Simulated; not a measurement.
# CsHgCl3, a composed functional: a self-consistent calculation at fixed positions

Program: an electronic-structure code (development build), plane waves with its own PAW datasets. The cell is a known structure type with other elements put in, at an estimated volume, with no exact symmetry. It was generated, and needn't be a real material.

## Input

Lengths are in Å, energies in eV and positions fractional. Keys for the starting density, mixing and convergence are left out.

```yaml
crystal:
  lattice:
    - [5.37740306, 0.06777812, 0.01305186]
    - [0.06777812, 5.41746822, 0.00581726]
    - [0.01305186, 0.00581726, 5.31210777]
  atoms:
    - { symbol: Cs, position: [0.01554, 0.96656, 0.945271] }
    - { symbol: Hg, position: [0.508615, 0.518319, 0.521823] }
    - { symbol: Cl, position: [0.009624, 0.492238, 0.5051] }
    - { symbol: Cl, position: [0.508521, 0.983678, 0.476183] }
    - { symbol: Cl, position: [0.511873, 0.527832, 0.983931] }
kpoints:
  mp_grid: { grid: [4, 4, 4], shift: [0.0, 0.0, 0.5] }
magnetization:
  spin_polarized: false
scf:
  occupations: { method: fermi_dirac }
  lower_state_search: "off"
hamiltonian:
  pseudopotentials: { kind: paw }
  xc: { exchange: r2scan, correlation: pbe }
basis:
  ecutwfc: 500
```

## Result

- Free energy: -22769.4688 eV per cell, -4553.8938 eV per atom (its zero depends on the PAW datasets)
- Energy extrapolated to zero smearing: -22769.4682 eV per cell
- Valence electrons: 50
- k-points at the start of the run: 32
- Spin: not polarised

Electrons near each atom are the smooth valence density's integral over a sphere (radii in Å: Cs 1.40, Hg 1.40, Cl 1.28). The spheres may overlap, only waves up to 11 Å⁻¹ are summed, and the values aren't ionic charges.

| Atom | Electrons |
|---|---|
| Cs 1 | 6.69 |
| Hg 2 | 18.40 |
| Cl 3 | 6.23 |
| Cl 4 | 6.24 |
| Cl 5 | 6.26 |

Long-wave Fourier components of the smooth valence density, as its integral over the cell times exp(-iG·r), in electrons:

| h k l | d, Å | Re | Im |
|---|---|---|---|
| 0 1 0 | 5.416 | -16.5 | 4.54 |
| 1 0 0 | 5.376 | -16.5 | 0.70 |
| 0 0 1 | 5.312 | -16.6 | 4.25 |
| 1 1 0 | 3.864 | 14.0 | -3.32 |
| 0 1 1 | 3.796 | 13.3 | -2.10 |
| 0 1 -1 | 3.788 | 14.4 | 1.60 |
| 1 0 1 | 3.788 | 13.9 | -0.97 |
| 1 0 -1 | 3.769 | 13.7 | -0.62 |
| 1 -1 0 | 3.769 | 14.0 | 1.26 |
| 1 1 1 | 3.132 | 1.75 | 5.37 |
| 1 1 -1 | 3.118 | 1.21 | -1.91 |
| 1 -1 1 | 3.076 | 1.29 | 1.28 |
| 1 -1 -1 | 3.071 | 0.78 | -5.80 |
| 0 2 0 | 2.708 | 22.0 | -1.76 |

This state isn't known to be the ground state.
